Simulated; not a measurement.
# K, PBE: a self-consistent calculation at fixed positions

Program: an electronic-structure code (development build), plane waves with its own PAW datasets. The system is an isolated atom, molecule or cluster in a periodic box.

## Input

Lengths are in Å, energies in eV and positions fractional. Keys for the starting density, mixing and convergence are left out.

```yaml
crystal:
  lattice:
    - [9.397742, 0.0, 0.0]
    - [0.0, 8.549593, 0.0]
    - [0.0, 0.0, 7.922828]
  atoms:
    - { symbol: K, position: [0.556964, 0.449282, 0.776822] }
kpoints:
  mp_grid: { grid: [1, 1, 1], shift: [0.0, 0.0, 0.0] }
magnetization:
  spin_polarized: false
scf:
  occupations: { method: fermi_dirac }
  lower_state_search: "off"
hamiltonian:
  pseudopotentials: { kind: paw }
  xc: pbe
basis:
  ecutwfc: 420
```

## Result

- Free energy: -1537.1646 eV per cell, -1537.1646 eV per atom (its zero depends on the PAW datasets)
- Energy extrapolated to zero smearing: -1537.0953 eV per cell
- Valence electrons: 9
- k-points at the start of the run: 1
- Spin: not polarised

Electrons near each atom are the smooth valence density's integral over a sphere (radii in Å: K 1.40). The spheres may overlap, only waves up to 11 Å⁻¹ are summed, and the values aren't ionic charges.

| Atom | Electrons |
|---|---|
| K 1 | 7.78 |

Long-wave Fourier components of the smooth valence density, as its integral over the cell times exp(-iG·r), in electrons:

| h k l | d, Å | Re | Im |
|---|---|---|---|
| 1 0 0 | 9.398 | -7.62 | 2.85 |
| 0 1 0 | 8.550 | -7.55 | -2.49 |
| 0 0 1 | 7.923 | 1.31 | 7.68 |
| 1 1 0 | 6.324 | 7.40 | -0.29 |
| 1 -1 0 | 6.324 | 5.78 | -4.64 |
| 1 0 1 | 6.057 | -3.66 | -6.31 |
| 1 0 -1 | 6.057 | 1.37 | 7.16 |
| 0 1 1 | 5.811 | 1.08 | -7.11 |
| 0 1 -1 | 5.811 | -3.37 | 6.35 |
| 1 1 1 | 4.943 | 1.40 | 6.65 |
| 1 1 -1 | 4.943 | 0.88 | -6.74 |
| 1 -1 1 | 4.943 | 5.09 | 4.51 |
| 1 -1 -1 | 4.943 | -3.31 | -5.94 |
| 2 0 0 | 4.699 | 5.06 | -4.40 |

This state isn't known to be the ground state.
